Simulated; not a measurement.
# Sc3Fe2O6Sn3, a composed functional: a self-consistent calculation at fixed positions

Program: an electronic-structure code (development build), plane waves with its own PAW datasets. The cell is a stack of two films. It was generated, and needn't be a real material.

## Input

Lengths are in Å, energies in eV and positions fractional. Keys for the starting density, mixing and convergence are left out.

```yaml
crystal:
  lattice:
    - [4.71236, -0.008361, -0.000179]
    - [-0.008646, 4.854438, 0.034363]
    - [-0.000318, 0.058954, 8.382121]
  atoms:
    - { symbol: Sc, position: [0.956001, 0.908902, 0.353575] }
    - { symbol: Sc, position: [0.410501, 0.37565, 0.359368] }
    - { symbol: Fe, position: [0.979294, 0.422562, 0.14641] }
    - { symbol: Fe, position: [0.436666, 0.924729, 0.163245] }
    - { symbol: O, position: [0.138571, 0.809338, 0.121548] }
    - { symbol: O, position: [0.676596, 0.694928, 0.257892] }
    - { symbol: O, position: [0.093031, 0.56, 0.404365] }
    - { symbol: O, position: [0.32187, 0.322828, 0.111595] }
    - { symbol: O, position: [0.719683, 0.211519, 0.225608] }
    - { symbol: O, position: [0.307227, 0.020102, 0.417858] }
    - { symbol: Sc, position: [0.311091, 0.846064, 0.652868] }
    - { symbol: Sn, position: [0.846745, 0.850597, 0.862168] }
    - { symbol: Sn, position: [0.822398, 0.399999, 0.620058] }
    - { symbol: Sn, position: [0.315595, 0.333539, 0.847706] }
kpoints:
  mp_grid: { grid: [4, 4, 2], shift: [0.0, 0.5, 0.0] }
magnetization:
  spin_polarized: false
scf:
  occupations: { method: fermi_dirac }
  lower_state_search: "off"
hamiltonian:
  pseudopotentials: { kind: paw }
  xc:
    exchange: { pbe: { weight: 1.0, kappa: 0.872, mu: 0.1767 } }
    correlation: pbe
basis:
  ecutwfc: 420
```

## Result

- Free energy: -36653.9291 eV per cell, -2618.1378 eV per atom (its zero depends on the PAW datasets)
- Energy extrapolated to zero smearing: -36653.7434 eV per cell
- Valence electrons: 143
- k-points at the start of the run: 16
- Spin: not polarised

Electrons near each atom are the smooth valence density's integral over a sphere (radii in Å: Sc 1.40, Fe 1.40, O 0.95, Sn 1.40). The spheres may overlap, only waves up to 11 Å⁻¹ are summed, and the values aren't ionic charges.

| Atom | Electrons |
|---|---|
| Sc 1 | 11.11 |
| Sc 2 | 11.04 |
| Fe 3 | 17.02 |
| Fe 4 | 17.66 |
| O 5 | 5.89 |
| O 6 | 5.84 |
| O 7 | 5.86 |
| O 8 | 5.77 |
| O 9 | 5.85 |
| O 10 | 5.87 |
| Sc 11 | 9.66 |
| Sn 12 | 12.21 |
| Sn 13 | 12.32 |
| Sn 14 | 12.28 |

Long-wave Fourier components of the smooth valence density, as its integral over the cell times exp(-iG·r), in electrons:

| h k l | d, Å | Re | Im |
|---|---|---|---|
| 0 0 1 | 8.382 | 4.62 | -28.9 |
| 0 1 0 | 4.854 | -2.52 | -0.30 |
| 1 0 0 | 4.712 | 5.68 | -11.6 |
| 0 1 1 | 4.226 | 2.44 | -3.19 |
| 0 0 2 | 4.191 | -25.1 | -8.73 |
| 0 1 -1 | 4.175 | 2.40 | 1.56 |
| 1 0 -1 | 4.108 | 3.36 | -3.61 |
| 1 0 1 | 4.108 | -3.81 | -0.14 |
| 1 -1 0 | 3.387 | -10.1 | -9.94 |
| 1 1 0 | 3.375 | -16.6 | 0.26 |
| 0 1 2 | 3.195 | -4.60 | 3.50 |
| 1 -1 -1 | 3.151 | 3.73 | -3.40 |
| 0 1 -2 | 3.150 | -0.79 | -7.71 |
| 1 1 1 | 3.142 | -18.7 | 14.7 |

This state isn't known to be the ground state.
